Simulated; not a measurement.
# Cs2Ru2Na2, r2SCAN: a self-consistent calculation at fixed positions

Program: an electronic-structure code (development build), plane waves with its own PAW datasets. The cell is a known structure type with other elements put in, at an estimated volume. It was generated, and needn't be a real material.

## Input

Lengths are in Å, energies in eV and positions fractional. Keys for the starting density, mixing and convergence are left out.

```yaml
crystal:
  lattice:
    - [4.704083, 0.0, 0.0]
    - [0.0, 4.704083, 0.0]
    - [0.0, 0.0, 7.623631]
  atoms:
    - { symbol: Cs, position: [0.25, 0.25, 0.65] }
    - { symbol: Cs, position: [0.75, 0.75, 0.35] }
    - { symbol: Ru, position: [0.25, 0.25, 0.21] }
    - { symbol: Ru, position: [0.75, 0.75, 0.79] }
    - { symbol: Na, position: [0.75, 0.25, 0.0] }
    - { symbol: Na, position: [0.25, 0.75, 0.0] }
kpoints:
  mp_grid: { grid: [4, 4, 3], shift: [0.5, 0.5, 0.5] }
magnetization:
  spin_polarized: false
scf:
  occupations: { method: fermi_dirac }
  lower_state_search: "off"
hamiltonian:
  pseudopotentials: { kind: paw }
  xc: r2scan
basis:
  ecutwfc: 500
```

## Result

- Free energy: -26121.2455 eV per cell, -4353.5409 eV per atom (its zero depends on the PAW datasets)
- Energy extrapolated to zero smearing: -26120.9626 eV per cell
- Valence electrons: 68
- k-points at the start of the run: 6
- Spin: not polarised

Electrons near each atom are the smooth valence density's integral over a sphere (radii in Å: Cs 1.40, Ru 1.40, Na 1.40). The spheres may overlap, only waves up to 11 Å⁻¹ are summed, and the values aren't ionic charges.

| Atom | Electrons |
|---|---|
| Cs 1 | 6.71 |
| Cs 2 | 6.71 |
| Ru 3 | 14.92 |
| Ru 4 | 14.92 |
| Na 5 | 8.48 |
| Na 6 | 8.48 |

Long-wave Fourier components of the smooth valence density, as its integral over the cell times exp(-iG·r), in electrons:

| h k l | d, Å | Re | Im |
|---|---|---|---|
| 0 0 1 | 7.624 | 15.7 | 0.00 |
| 0 1 1 | 4.003 | -15.8 | 0.00 |
| 0 1 -1 | 4.003 | 15.8 | 0.00 |
| 1 0 1 | 4.003 | -15.8 | 0.00 |
| 1 0 -1 | 4.003 | 15.8 | 0.00 |
| 0 0 2 | 3.812 | -8.63 | 0.00 |
| 1 1 0 | 3.326 | -14.5 | 0.00 |
| 1 -1 0 | 3.326 | 14.5 | 0.00 |
| 1 1 1 | 3.049 | 12.1 | 0.00 |
| 1 1 -1 | 3.049 | 12.1 | 0.00 |
| 1 -1 1 | 3.049 | -12.1 | 0.00 |
| 1 -1 -1 | 3.049 | -12.1 | 0.00 |
| 0 1 2 | 2.962 | -14.8 | 0.00 |
| 0 1 -2 | 2.962 | 14.8 | 0.00 |

This state isn't known to be the ground state.
